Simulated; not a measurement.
# F6MnSn, a composed functional: a self-consistent calculation at fixed positions

Program: an electronic-structure code (development build), plane waves with its own PAW datasets. The cell is a crystal's, with a point defect. It was generated, and needn't be a real material.

## Input

Lengths are in Å, energies in eV and positions fractional. Keys for the starting density, mixing and convergence are left out.

```yaml
crystal:
  lattice:
    - [2.712582, 4.701153, 0.009271]
    - [-2.716065, 4.703164, 0.016108]
    - [-0.004794, -3.122011, 4.712321]
  atoms:
    - { symbol: F, position: [0.986299, 0.991224, 0.986975] }
    - { symbol: Mn, position: [0.511602, 0.482694, 0.485935] }
    - { symbol: F, position: [0.427486, 0.839954, 0.260835] }
    - { symbol: F, position: [0.019081, 0.396376, 0.231221] }
    - { symbol: F, position: [0.816278, 0.018895, 0.237013] }
    - { symbol: Sn, position: [0.55223, 0.177226, 0.721136] }
    - { symbol: F, position: [0.978232, 0.531486, 0.730699] }
    - { symbol: F, position: [0.211847, 0.964714, 0.765184] }
kpoints:
  mp_grid: { grid: [4, 4, 4], shift: [0.5, 0.5, 0.0] }
magnetization:
  spin_polarized: false
scf:
  occupations: { method: fermi_dirac }
  lower_state_search: "off"
hamiltonian:
  pseudopotentials: { kind: paw }
  xc: { exchange: r2scan, correlation: pbesol }
basis:
  ecutwfc: 500
```

## Result

- Free energy: -14809.8551 eV per cell, -1851.2319 eV per atom (its zero depends on the PAW datasets)
- Energy extrapolated to zero smearing: -14809.6716 eV per cell
- Valence electrons: 71
- k-points at the start of the run: 32
- Spin: not polarised

Electrons near each atom are the smooth valence density's integral over a sphere (radii in Å: F 0.96, Mn 1.40, Sn 1.40). The spheres may overlap, only waves up to 11 Å⁻¹ are summed, and the values aren't ionic charges.

| Atom | Electrons |
|---|---|
| F 1 | 6.55 |
| Mn 2 | 13.62 |
| F 3 | 6.61 |
| F 4 | 6.53 |
| F 5 | 6.53 |
| Sn 6 | 11.82 |
| F 7 | 6.59 |
| F 8 | 6.56 |

Long-wave Fourier components of the smooth valence density, as its integral over the cell times exp(-iG·r), in electrons:

| h k l | d, Å | Re | Im |
|---|---|---|---|
| 0 0 1 | 4.721 | -7.35 | 3.38 |
| 0 1 0 | 4.470 | 3.16 | -6.78 |
| 1 0 0 | 4.462 | -4.61 | 1.69 |
| 1 1 -1 | 4.455 | 3.77 | 0.67 |
| 1 1 0 | 3.927 | 10.0 | 1.68 |
| 1 0 -1 | 3.915 | 15.6 | 1.97 |
| 0 1 -1 | 3.909 | 11.0 | 1.44 |
| 0 1 1 | 2.835 | 20.5 | 2.59 |
| 1 0 1 | 2.829 | 20.8 | -2.76 |
| 1 1 -2 | 2.821 | 16.2 | -3.39 |
| 1 2 -1 | 2.716 | 6.37 | -3.73 |
| 1 -1 0 | 2.714 | -2.07 | -2.60 |
| 2 1 -1 | 2.714 | -3.35 | 1.71 |
| 1 1 1 | 2.432 | -9.47 | -2.42 |

This state isn't known to be the ground state.
